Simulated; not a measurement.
# P2Ir2Nd, PBE: a self-consistent calculation at fixed positions

Program: an electronic-structure code (development build), plane waves with its own PAW datasets. The cell is a known structure type with other elements put in, then strained and with its atoms displaced. It was generated, and needn't be a real material.

## Input

Lengths are in Å, energies in eV and positions fractional. Keys for the starting density, mixing and convergence are left out.

```yaml
crystal:
  lattice:
    - [-0.034326, 4.12814, 0.081169]
    - [4.102083, -0.034326, 0.065968]
    - [1.952211, 1.946421, -5.127889]
  atoms:
    - { symbol: P, position: [0.366465, 0.426626, 0.269416] }
    - { symbol: P, position: [0.62528, 0.635937, 0.748998] }
    - { symbol: Ir, position: [0.688906, 0.256203, 0.53033] }
    - { symbol: Ir, position: [0.236399, 0.778198, 0.51785] }
    - { symbol: Nd, position: [0.967362, 0.960977, 0.051268] }
kpoints:
  mp_grid: { grid: [5, 5, 4], shift: [0.0, 0.5, 0.5] }
magnetization:
  spin_polarized: false
scf:
  occupations: { method: fermi_dirac }
  lower_state_search: "off"
hamiltonian:
  pseudopotentials: { kind: paw }
  xc: pbe
basis:
  ecutwfc: 420
```

## Result

- Free energy: -32715.2792 eV per cell, -6543.0558 eV per atom (its zero depends on the PAW datasets)
- Energy extrapolated to zero smearing: -32714.9652 eV per cell
- Valence electrons: 58
- k-points at the start of the run: 50
- Spin: not polarised

Electrons near each atom are the smooth valence density's integral over a sphere (radii in Å: P 1.39, Ir 1.40, Nd 1.40). The spheres may overlap, only waves up to 11 Å⁻¹ are summed, and the values aren't ionic charges.

| Atom | Electrons |
|---|---|
| P 1 | 5.05 |
| P 2 | 5.12 |
| Ir 3 | 16.27 |
| Ir 4 | 16.24 |
| Nd 5 | 11.55 |

Long-wave Fourier components of the smooth valence density, as its integral over the cell times exp(-iG·r), in electrons:

| h k l | d, Å | Re | Im |
|---|---|---|---|
| 0 0 1 | 5.196 | -18.2 | 0.91 |
| 1 0 0 | 3.887 | 1.15 | 0.80 |
| 0 1 0 | 3.857 | 5.78 | 2.77 |
| 1 0 1 | 3.784 | 7.43 | -0.65 |
| 0 1 1 | 3.773 | 4.85 | 0.32 |
| 1 -1 0 | 2.934 | -8.78 | -6.11 |
| 1 1 1 | 2.883 | -9.68 | 0.52 |
| 1 0 -1 | 2.706 | 10.1 | 4.31 |
| 0 1 -1 | 2.689 | 4.51 | 2.72 |
| 0 1 2 | 2.605 | 6.72 | -2.63 |
| 1 0 2 | 2.603 | 5.42 | -2.34 |
| 0 0 2 | 2.598 | 17.8 | -7.95 |
| 1 1 0 | 2.576 | 21.2 | 4.33 |
| 1 -1 -1 | 2.560 | 19.0 | 9.17 |

This state isn't known to be the ground state.
